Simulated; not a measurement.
# Cr4Hf2, HSE06: a self-consistent calculation at fixed positions

Program: an electronic-structure code (development build), plane waves with its own PAW datasets. The cell is a known structure type with other elements put in, at an estimated volume. It was generated, and needn't be a real material.

## Input

Lengths are in Å, energies in eV and positions fractional. Keys for the starting density, mixing and convergence are left out.

```yaml
crystal:
  lattice:
    - [0.0, 3.671019, 3.671019]
    - [3.671019, 0.0, 3.671019]
    - [3.671019, 3.671019, 0.0]
  atoms:
    - { symbol: Cr, position: [0.625, 0.625, 0.625], spin: 3.0 }
    - { symbol: Cr, position: [0.125, 0.625, 0.625], spin: -3.0 }
    - { symbol: Cr, position: [0.625, 0.625, 0.125], spin: 3.0 }
    - { symbol: Cr, position: [0.625, 0.125, 0.625], spin: -3.0 }
    - { symbol: Hf, position: [0.0, 0.0, 0.0], spin: 0.0 }
    - { symbol: Hf, position: [0.25, 0.25, 0.25], spin: 0.0 }
kpoints:
  mp_grid: { grid: [4, 4, 4], shift: [0, 0, 0] }
magnetization:
  spin_polarized: true
scf:
  occupations: { method: fermi_dirac }
hamiltonian:
  pseudopotentials: { kind: paw }
  xc: hse06
basis:
  ecutwfc: 420
```

## Result

- Free energy: -44948.6221 eV per cell, -7491.4370 eV per atom (its zero depends on the PAW datasets)
- Energy extrapolated to zero smearing: -44948.5503 eV per cell
- Valence electrons: 108
- k-points at the start of the run: 18
- Spin: collinear
- Total spin moment of the cell: about 0.0 μB

Electrons near each atom are the smooth valence density's integral over a sphere (radii in Å: Cr 1.40, Hf 1.40). The spheres may overlap, only waves up to 11 Å⁻¹ are summed, and the values aren't ionic charges. The spin moments are the program's own, from other spheres that don't overlap.

| Atom | Electrons | Spin moment, μB |
|---|---|---|
| Cr 1 | 13.51 | 3.25 |
| Cr 2 | 13.51 | -3.25 |
| Cr 3 | 13.51 | 3.25 |
| Cr 4 | 13.51 | -3.25 |
| Hf 5 | 23.92 | 0.00 |
| Hf 6 | 23.92 | 0.00 |

Long-wave Fourier components of the smooth valence density, as its integral over the cell times exp(-iG·r), in electrons:

| h k l | d, Å | Re | Im |
|---|---|---|---|
| 0 1 0 | 4.239 | 4.86 | -4.86 |
| 1 0 0 | 4.239 | 4.86 | -4.86 |
| 0 0 1 | 4.239 | 4.86 | -4.86 |
| 1 1 1 | 4.239 | 4.86 | 4.86 |
| 1 -1 0 | 2.596 | 31.1 | 0.00 |
| 0 1 -1 | 2.596 | 31.2 | 0.00 |
| 1 0 -1 | 2.596 | 31.2 | 0.00 |
| 1 2 1 | 2.596 | 31.2 | 0.00 |
| 2 1 1 | 2.596 | 31.2 | 0.00 |
| 1 1 2 | 2.596 | 31.1 | 0.00 |
| 0 2 1 | 2.214 | 23.9 | 23.9 |
| 1 1 -1 | 2.214 | 23.9 | -23.9 |
| 1 2 0 | 2.214 | 23.9 | 23.9 |
| 1 -1 1 | 2.214 | 23.9 | -23.9 |

This state isn't known to be the ground state.
